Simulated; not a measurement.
# Sn2ZnHg4, r2SCAN: a self-consistent calculation at fixed positions

Program: an electronic-structure code (development build), plane waves with its own PAW datasets. The cell is a known structure type with other elements put in, at an estimated volume. It was generated, and needn't be a real material.

## Input

Lengths are in Å, energies in eV and positions fractional. Keys for the starting density, mixing and convergence are left out.

```yaml
crystal:
  lattice:
    - [0.0, 5.860354, 0.0]
    - [5.860354, 0.0, 0.0]
    - [2.930177, 2.930177, -5.85844]
  atoms:
    - { symbol: Sn, position: [0.5, 0.5, 0.0] }
    - { symbol: Sn, position: [0.75, 0.25, 0.5] }
    - { symbol: Zn, position: [0.0, 0.0, 0.0] }
    - { symbol: Hg, position: [0.375, 0.375, 0.75] }
    - { symbol: Hg, position: [0.625, 0.125, 0.25] }
    - { symbol: Hg, position: [0.875, 0.875, 0.75] }
    - { symbol: Hg, position: [0.125, 0.625, 0.25] }
kpoints:
  mp_grid: { grid: [4, 4, 3], shift: [0.0, 0.0, 0.5] }
magnetization:
  spin_polarized: false
scf:
  occupations: { method: cold, width: 0.1935 }
  lower_state_search: "off"
hamiltonian:
  pseudopotentials: { kind: paw }
  xc: r2scan
basis:
  ecutwfc: 500
```

## Result

- Free energy: -70709.3565 eV per cell, -10101.3366 eV per atom (its zero depends on the PAW datasets)
- Energy extrapolated to zero smearing: -70709.3596 eV per cell
- Valence electrons: 120
- k-points at the start of the run: 26
- Spin: not polarised

Electrons near each atom are the smooth valence density's integral over a sphere (radii in Å: Sn 1.40, Zn 1.40, Hg 1.40). The spheres may overlap, only waves up to 11 Å⁻¹ are summed, and the values aren't ionic charges.

| Atom | Electrons |
|---|---|
| Sn 1 | 12.58 |
| Sn 2 | 12.58 |
| Zn 3 | 11.36 |
| Hg 4 | 18.80 |
| Hg 5 | 18.81 |
| Hg 6 | 18.80 |
| Hg 7 | 18.80 |

Long-wave Fourier components of the smooth valence density, as its integral over the cell times exp(-iG·r), in electrons:

| h k l | d, Å | Re | Im |
|---|---|---|---|
| 0 0 1 | 5.858 | 10.7 | 0.00 |
| 0 1 0 | 5.241 | -0.91 | -11.4 |
| 0 1 1 | 5.241 | -0.91 | 11.4 |
| 1 0 0 | 5.241 | -0.92 | 11.4 |
| 1 0 1 | 5.241 | -0.91 | -11.4 |
| 1 1 1 | 4.144 | 9.80 | 0.00 |
| 1 -1 0 | 4.144 | 9.78 | 0.00 |
| 1 1 0 | 3.383 | 26.8 | 54.7 |
| 1 1 2 | 3.383 | 26.8 | -54.6 |
| 1 -1 1 | 3.383 | 26.8 | 54.7 |
| 1 -1 -1 | 3.383 | 26.8 | -54.7 |
| 0 1 2 | 3.250 | 0.07 | -8.75 |
| 0 1 -1 | 3.250 | 0.07 | 8.76 |
| 1 0 2 | 3.250 | 0.07 | 8.74 |

This state isn't known to be the ground state.
